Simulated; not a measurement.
# As2EuMn2, r2SCAN +U: a self-consistent calculation at fixed positions

Program: an electronic-structure code (development build), plane waves with its own PAW datasets. The cell matches entry 1525184 of the Crystallography Open Database, at 1.026 times its volume per atom.

## Input

Lengths are in Å, energies in eV and positions fractional. Keys for the starting density, mixing and convergence are left out.

```yaml
crystal:
  lattice:
    - [4.3242504, 0.0, 0.0]
    - [-2.1621252, 3.74490978, 0.0]
    - [0.0, 0.0, 7.28777913]
  atoms:
    - { symbol: As, position: [0.3333, 0.6667, 0.26] }
    - { symbol: As, position: [0.6667, 0.3333, 0.74] }
    - { symbol: Eu, position: [0.0, 0.0, 0.0], spin: 7.0 }
    - { symbol: Mn, position: [0.3333, 0.6667, 0.62], spin: -4.5 }
    - { symbol: Mn, position: [0.6667, 0.3333, 0.38], spin: 4.5 }
kpoints:
  mp_grid: { grid: [5, 5, 3], shift: [0.0, 0.0, 0.0] }
magnetization:
  spin_polarized: true
scf:
  occupations: { method: cold, width: 0.0424 }
hamiltonian:
  pseudopotentials: { kind: paw }
  xc: r2scan
  hubbard:
    projectors: all-electron-ortho-atomic
    sites:
      - { species: Eu, l: f, u_eff: 6.62 }
      - { species: Mn, l: d, u_eff: 3.45 }
basis:
  ecutwfc: 500
```

## Result

- Free energy: -26320.2889 eV per cell, -5264.0578 eV per atom (its zero depends on the PAW datasets)
- Energy extrapolated to zero smearing: -26320.2889 eV per cell
- Valence electrons: 77
- k-points at the start of the run: 24
- Spin: collinear
- Total spin moment of the cell: about 7.0 μB

Electrons near each atom are the smooth valence density's integral over a sphere (radii in Å: As 1.40, Eu 1.40, Mn 1.40). The spheres may overlap, only waves up to 11 Å⁻¹ are summed, and the values aren't ionic charges. The spin moments are the program's own, from other spheres that don't overlap.

| Atom | Electrons | Spin moment, μB |
|---|---|---|
| As 1 | 14.30 | -0.05 |
| As 2 | 14.30 | -0.01 |
| Eu 3 | 14.86 | 6.94 |
| Mn 4 | 13.94 | -4.47 |
| Mn 5 | 13.94 | 4.45 |

Long-wave Fourier components of the smooth valence density, as its integral over the cell times exp(-iG·r), in electrons:

| h k l | d, Å | Re | Im |
|---|---|---|---|
| 0 0 1 | 7.288 | -6.86 | 0.00 |
| 1 -1 0 | 3.745 | -11.5 | 0.00 |
| 1 0 0 | 3.745 | -11.5 | 0.00 |
| 0 1 0 | 3.745 | -11.5 | 0.00 |
| 0 0 2 | 3.644 | -9.84 | 0.00 |
| 1 -1 1 | 3.331 | 25.1 | 0.00 |
| 1 -1 -1 | 3.331 | 13.4 | 0.00 |
| 1 0 1 | 3.331 | 13.4 | 0.00 |
| 1 0 -1 | 3.331 | 25.1 | 0.00 |
| 0 1 1 | 3.331 | 25.1 | 0.00 |
| 0 1 -1 | 3.331 | 13.4 | 0.00 |
| 1 -1 2 | 2.612 | 31.4 | 0.00 |
| 1 -1 -2 | 2.612 | 2.80 | 0.00 |
| 1 0 2 | 2.612 | 2.78 | 0.00 |

This state isn't known to be the ground state.
